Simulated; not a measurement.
# PdH, PBE: a self-consistent calculation at fixed positions

Program: an electronic-structure code (development build), plane waves with its own PAW datasets. The cell is a known structure type with other elements put in, at an estimated volume. It was generated, and needn't be a real material.

## Input

Lengths are in Å, energies in eV and positions fractional. Keys for the starting density, mixing and convergence are left out.

```yaml
crystal:
  lattice:
    - [2.738965, 0.0, 0.0]
    - [0.0, 2.738965, 0.0]
    - [0.0, 0.0, 2.738965]
  atoms:
    - { symbol: Pd, position: [0.0, 0.0, 0.0] }
    - { symbol: H, position: [0.5, 0.5, 0.5] }
kpoints:
  mp_grid: { grid: [7, 7, 7], shift: [0.0, 0.0, 0.0] }
magnetization:
  spin_polarized: false
scf:
  occupations: { method: fermi_dirac }
  lower_state_search: "off"
hamiltonian:
  pseudopotentials: { kind: paw }
  xc: pbe
basis:
  ecutwfc: 420
```

## Result

- Free energy: -6987.8685 eV per cell, -3493.9342 eV per atom (its zero depends on the PAW datasets)
- Energy extrapolated to zero smearing: -6987.8471 eV per cell
- Valence electrons: 19
- k-points at the start of the run: 20
- Spin: not polarised

Electrons near each atom are the smooth valence density's integral over a sphere (radii in Å: Pd 1.40, H 0.66). The spheres may overlap, only waves up to 11 Å⁻¹ are summed, and the values aren't ionic charges.

| Atom | Electrons |
|---|---|
| Pd 1 | 17.19 |
| H 2 | 0.48 |

Long-wave Fourier components of the smooth valence density, as the integral over the cell of the density times exp(-iG·r), in electrons:

| h k l | d, Å | Re | Im |
|---|---|---|---|
| 0 0 1 | 2.739 | 10.2 | 0.00 |
| 0 1 0 | 2.739 | 10.2 | 0.00 |
| 1 0 0 | 2.739 | 10.2 | 0.00 |
| 0 1 1 | 1.937 | 7.37 | 0.00 |
| 0 1 -1 | 1.937 | 7.37 | 0.00 |
| 1 0 1 | 1.937 | 7.37 | 0.00 |
| 1 0 -1 | 1.937 | 7.37 | 0.00 |
| 1 1 0 | 1.937 | 7.37 | 0.00 |
| 1 -1 0 | 1.937 | 7.37 | 0.00 |
| 1 1 1 | 1.581 | 4.63 | 0.00 |
| 1 1 -1 | 1.581 | 4.63 | 0.00 |
| 1 -1 1 | 1.581 | 4.63 | 0.00 |
| 1 -1 -1 | 1.581 | 4.63 | 0.00 |
| 0 0 2 | 1.369 | 3.41 | 0.00 |

This state isn't known to be the ground state.
